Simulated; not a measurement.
# CrV2O6, PBE: a self-consistent calculation at fixed positions

Program: an electronic-structure code (development build), plane waves with its own PAW datasets. The cell is a known structure type with other elements put in, at an estimated volume. It was generated, and needn't be a real material.

## Input

Lengths are in Å, energies in eV and positions fractional. Keys for the starting density, mixing and convergence are left out.

```yaml
crystal:
  lattice:
    - [0.0, 3.57653652, 0.0]
    - [4.71841867, -1.78826826, 0.0]
    - [2.48137047, 0.0, -6.28323453]
  atoms:
    - { symbol: Cr, position: [0.0, 0.0, 0.0] }
    - { symbol: V, position: [0.8148, 0.6126, 0.6554] }
    - { symbol: V, position: [0.2022, 0.3874, 0.3446] }
    - { symbol: O, position: [0.673, 0.308, 0.89] }
    - { symbol: O, position: [0.365, 0.692, 0.11] }
    - { symbol: O, position: [0.978, 0.93, 0.723] }
    - { symbol: O, position: [0.048, 0.07, 0.277] }
    - { symbol: O, position: [0.708, 0.384, 0.436] }
    - { symbol: O, position: [0.324, 0.616, 0.564] }
kpoints:
  mp_grid: { grid: [5, 4, 3], shift: [0.0, 0.5, 0.0] }
magnetization:
  spin_polarized: false
scf:
  occupations: { method: fermi_dirac }
hamiltonian:
  pseudopotentials: { kind: paw }
  xc: pbe
basis:
  ecutwfc: 420
```

## Result

- Free energy: -12609.9262 eV per cell, -1401.1029 eV per atom (its zero depends on the PAW datasets)
- Energy extrapolated to zero smearing: -12609.7414 eV per cell
- Valence electrons: 76
- k-points at the start of the run: 30
- Spin: not polarised

Electrons near each atom are the smooth valence density's integral over a sphere (radii in Å: Cr 1.40, V 1.40, O 0.95). The spheres may overlap, only waves up to 11 Å⁻¹ are summed, and the values aren't ionic charges.

| Atom | Electrons |
|---|---|
| Cr 1 | 13.14 |
| V 2 | 13.96 |
| V 3 | 13.96 |
| O 4 | 5.67 |
| O 5 | 5.67 |
| O 6 | 5.68 |
| O 7 | 5.68 |
| O 8 | 5.73 |
| O 9 | 5.73 |

Long-wave Fourier components of the smooth valence density, as its integral over the cell times exp(-iG·r), in electrons:

| h k l | d, Å | Re | Im |
|---|---|---|---|
| 0 0 1 | 6.283 | -3.91 | 0.00 |
| 0 1 1 | 4.445 | 10.7 | 0.00 |
| 0 1 0 | 4.389 | -6.18 | 0.00 |
| 1 0 0 | 3.312 | 16.3 | -0.07 |
| 1 -1 0 | 3.312 | 16.3 | -0.07 |
| 0 1 2 | 3.163 | 25.4 | 0.00 |
| 0 0 2 | 3.142 | 2.56 | 0.00 |
| 1 0 1 | 3.113 | -12.5 | 1.56 |
| 1 -1 -1 | 3.113 | -12.5 | 1.56 |
| 0 1 -1 | 3.103 | 28.7 | 0.00 |
| 1 0 -1 | 2.776 | 18.8 | -0.58 |
| 1 -1 1 | 2.776 | 18.8 | -0.58 |
| 1 0 2 | 2.456 | -2.00 | 1.54 |
| 1 -1 -2 | 2.456 | -2.00 | 1.54 |

This state isn't known to be the ground state.
